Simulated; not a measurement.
# Cd4P6Cl2, PBE: a self-consistent calculation at fixed positions

Program: an electronic-structure code (development build), plane waves with its own PAW datasets. The cell is disordered. It was generated, and needn't be a real material.

## Input

Lengths are in Å, energies in eV and positions fractional. Keys for the starting density, mixing and convergence are left out.

```yaml
crystal:
  lattice:
    - [7.762489, -0.827447, -0.575374]
    - [1.378181, 6.627501, 0.091748]
    - [-0.892344, 0.994849, 5.391099]
  atoms:
    - { symbol: Cd, position: [0.054375, 0.137326, 0.992574] }
    - { symbol: Cd, position: [0.379666, 0.686307, 0.320217] }
    - { symbol: Cd, position: [0.832394, 0.251355, 0.404575] }
    - { symbol: Cd, position: [0.683334, 0.52258, 0.843594] }
    - { symbol: P, position: [0.015245, 0.543001, 0.672489] }
    - { symbol: P, position: [0.613513, 0.10174, 0.979782] }
    - { symbol: P, position: [0.606681, 0.958864, 0.562706] }
    - { symbol: P, position: [0.740118, 0.73543, 0.279571] }
    - { symbol: P, position: [0.398586, 0.271916, 0.217574] }
    - { symbol: P, position: [0.225433, 0.240699, 0.579325] }
    - { symbol: Cl, position: [0.099333, 0.894815, 0.492515] }
    - { symbol: Cl, position: [0.011681, 0.661882, 0.099137] }
kpoints:
  mp_grid: { grid: [3, 3, 4], shift: [0.5, 0.0, 0.0] }
magnetization:
  spin_polarized: false
scf:
  occupations: { method: fermi_dirac }
  lower_state_search: "off"
hamiltonian:
  pseudopotentials: { kind: paw }
  xc: pbe
basis:
  ecutwfc: 420
```

## Result

- Free energy: -39705.8976 eV per cell, -3308.8248 eV per atom (its zero depends on the PAW datasets)
- Energy extrapolated to zero smearing: -39705.7984 eV per cell
- Valence electrons: 124
- k-points at the start of the run: 19
- Spin: not polarised

Electrons near each atom are the smooth valence density's integral over a sphere (radii in Å: Cd 1.40, P 1.39, Cl 1.28). The spheres may overlap, only waves up to 11 Å⁻¹ are summed, and the values aren't ionic charges.

| Atom | Electrons |
|---|---|
| Cd 1 | 18.54 |
| Cd 2 | 18.54 |
| Cd 3 | 18.60 |
| Cd 4 | 18.59 |
| P 5 | 4.06 |
| P 6 | 4.09 |
| P 7 | 4.11 |
| P 8 | 4.11 |
| P 9 | 4.06 |
| P 10 | 4.01 |
| Cl 11 | 6.17 |
| Cl 12 | 6.18 |

Long-wave Fourier components of the smooth valence density, as its integral over the cell times exp(-iG·r), in electrons:

| h k l | d, Å | Re | Im |
|---|---|---|---|
| 1 0 0 | 7.503 | 11.6 | 12.5 |
| 0 1 0 | 6.619 | -9.23 | -8.14 |
| 1 1 0 | 5.356 | 28.5 | -35.2 |
| 0 0 1 | 5.284 | -0.33 | -14.0 |
| 1 0 -1 | 5.000 | 20.9 | -1.93 |
| 1 -1 0 | 4.646 | 1.74 | 8.80 |
| 0 1 1 | 4.566 | 5.61 | -11.3 |
| 1 -1 -1 | 4.157 | 2.56 | -28.4 |
| 1 0 1 | 3.858 | -4.63 | 2.45 |
| 1 1 -1 | 3.841 | -16.3 | 7.86 |
| 0 1 -1 | 3.798 | -6.44 | 1.02 |
| 2 0 0 | 3.751 | -0.14 | -1.68 |
| 1 1 1 | 3.687 | -4.27 | -23.9 |
| 2 0 -1 | 3.542 | -18.2 | -23.6 |

This state isn't known to be the ground state.
